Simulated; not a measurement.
# Ca2Cu2F8, a composed functional: a self-consistent calculation at fixed positions

Program: an electronic-structure code (development build), plane waves with its own PAW datasets. The cell is strained, with displaced atoms. It was generated, and needn't be a real material.

## Input

Lengths are in Å, energies in eV and positions fractional. Keys for the starting density, mixing and convergence are left out.

```yaml
crystal:
  lattice:
    - [-0.114391, 5.342269, -0.025846]
    - [5.397585, -0.114391, -0.00494]
    - [2.646338, 2.638743, -4.987993]
  atoms:
    - { symbol: Ca, position: [0.253123, 0.25011, 0.503885] }
    - { symbol: Ca, position: [0.76063, 0.75245, 0.488747] }
    - { symbol: Cu, position: [0.510413, 0.998701, 0.0003] }
    - { symbol: Cu, position: [0.007425, 0.501031, 0.005716] }
    - { symbol: F, position: [0.812123, 0.299365, 0.747116] }
    - { symbol: F, position: [0.304293, 0.457409, 0.733557] }
    - { symbol: F, position: [0.439019, 0.941599, 0.749503] }
    - { symbol: F, position: [0.936388, 0.79738, 0.749925] }
    - { symbol: F, position: [0.696617, 0.551925, 0.259469] }
    - { symbol: F, position: [0.201565, 0.700123, 0.250441] }
    - { symbol: F, position: [0.047061, 0.197562, 0.253263] }
    - { symbol: F, position: [0.551397, 0.0447, 0.252262] }
kpoints:
  mp_grid: { grid: [4, 4, 4], shift: [0.0, 0.0, 0.5] }
magnetization:
  spin_polarized: false
scf:
  occupations: { method: fermi_dirac }
  lower_state_search: "off"
hamiltonian:
  pseudopotentials: { kind: paw }
  xc:
    exchange: { pbe: { weight: 1.0, kappa: 1.108, mu: 0.1136 } }
    correlation: { pbe: { weight: 1.0, beta: 0.0849 } }
basis:
  ecutwfc: 420
```

## Result

- Free energy: -23111.0359 eV per cell, -1925.9197 eV per atom (its zero depends on the PAW datasets)
- Energy extrapolated to zero smearing: -23110.9151 eV per cell
- Valence electrons: 114
- k-points at the start of the run: 32
- Spin: not polarised

Electrons near each atom are the smooth valence density's integral over a sphere (radii in Å: Ca 1.40, Cu 1.40, F 0.96). The spheres may overlap, only waves up to 11 Å⁻¹ are summed, and the values aren't ionic charges.

| Atom | Electrons |
|---|---|
| Ca 1 | 8.62 |
| Ca 2 | 8.64 |
| Cu 3 | 19.75 |
| Cu 4 | 19.28 |
| F 5 | 6.75 |
| F 6 | 6.73 |
| F 7 | 6.72 |
| F 8 | 6.72 |
| F 9 | 6.74 |
| F 10 | 6.75 |
| F 11 | 6.74 |
| F 12 | 6.75 |

Long-wave Fourier components of the smooth valence density, as its integral over the cell times exp(-iG·r), in electrons:

| h k l | d, Å | Re | Im |
|---|---|---|---|
| 0 0 1 | 4.972 | 16.9 | -0.98 |
| 0 1 1 | 4.746 | 1.15 | 0.66 |
| 0 1 0 | 4.737 | -0.01 | 1.20 |
| 1 0 1 | 4.723 | 0.72 | 0.33 |
| 1 0 0 | 4.684 | 0.51 | 0.39 |
| 1 -1 0 | 3.878 | -27.8 | 2.48 |
| 1 1 1 | 3.716 | -27.2 | 1.62 |
| 1 -1 1 | 3.066 | -41.1 | 2.12 |
| 1 -1 -1 | 3.050 | -40.6 | 1.36 |
| 1 1 2 | 2.989 | -38.3 | 3.52 |
| 1 1 0 | 2.965 | -39.6 | 1.14 |
| 1 0 2 | 2.829 | -2.39 | -0.66 |
| 0 1 2 | 2.827 | -1.43 | 1.01 |
| 0 1 -1 | 2.821 | 0.41 | 0.33 |

This state isn't known to be the ground state.
